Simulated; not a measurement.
# Tl2Ho2, PBE: a self-consistent calculation at fixed positions

Program: an electronic-structure code (development build), plane waves with its own PAW datasets. The cell is a known structure type with other elements put in, at an estimated volume. It was generated, and needn't be a real material.

## Input

Lengths are in Å, energies in eV and positions fractional. Keys for the starting density, mixing and convergence are left out.

```yaml
crystal:
  lattice:
    - [4.757083, 0.0, 0.0]
    - [0.0, 4.757083, 0.0]
    - [0.0, 0.0, 4.098751]
  atoms:
    - { symbol: Tl, position: [0.0, 0.0, 0.0] }
    - { symbol: Ho, position: [0.0, 0.5, 0.5] }
    - { symbol: Ho, position: [0.5, 0.0, 0.5] }
    - { symbol: Tl, position: [0.5, 0.5, 0.0] }
kpoints:
  mp_grid: { grid: [4, 4, 5], shift: [0.0, 0.0, 0.5] }
magnetization:
  spin_polarized: false
scf:
  occupations: { method: fermi_dirac }
  lower_state_search: "off"
hamiltonian:
  pseudopotentials: { kind: paw }
  xc: pbe
basis:
  ecutwfc: 420
```

## Result

- Free energy: -45523.3049 eV per cell, -11380.8262 eV per atom (its zero depends on the PAW datasets)
- Energy extrapolated to zero smearing: -45522.6621 eV per cell
- Valence electrons: 68
- k-points at the start of the run: 18
- Spin: not polarised

Electrons near each atom are the smooth valence density's integral over a sphere (radii in Å: Tl 1.40, Ho 1.40). The spheres may overlap, only waves up to 11 Å⁻¹ are summed, and the values aren't ionic charges.

| Atom | Electrons |
|---|---|
| Tl 1 | 11.54 |
| Ho 2 | 19.08 |
| Ho 3 | 19.08 |
| Tl 4 | 11.54 |

Long-wave Fourier components of the smooth valence density, as the integral over the cell of the density times exp(-iG·r), in electrons:

| h k l | d, Å | Re | Im |
|---|---|---|---|
| 0 0 1 | 4.099 | -14.2 | 0.00 |
| 1 1 0 | 3.364 | -13.6 | 0.00 |
| 1 -1 0 | 3.364 | -13.6 | 0.00 |
| 1 1 1 | 2.600 | 35.9 | 0.00 |
| 1 1 -1 | 2.600 | 35.9 | 0.00 |
| 1 -1 1 | 2.600 | 35.9 | 0.00 |
| 1 -1 -1 | 2.600 | 35.9 | 0.00 |
| 0 2 0 | 2.378 | 32.9 | 0.00 |
| 2 0 0 | 2.378 | 32.9 | 0.00 |
| 0 2 1 | 2.057 | -11.8 | 0.00 |
| 0 2 -1 | 2.057 | -11.8 | 0.00 |
| 2 0 1 | 2.057 | -11.8 | 0.00 |
| 2 0 -1 | 2.057 | -11.8 | 0.00 |
| 0 0 2 | 2.049 | 27.2 | 0.00 |

This state isn't known to be the ground state. Spin polarisation was switched off, and a magnetic state may lie much lower.
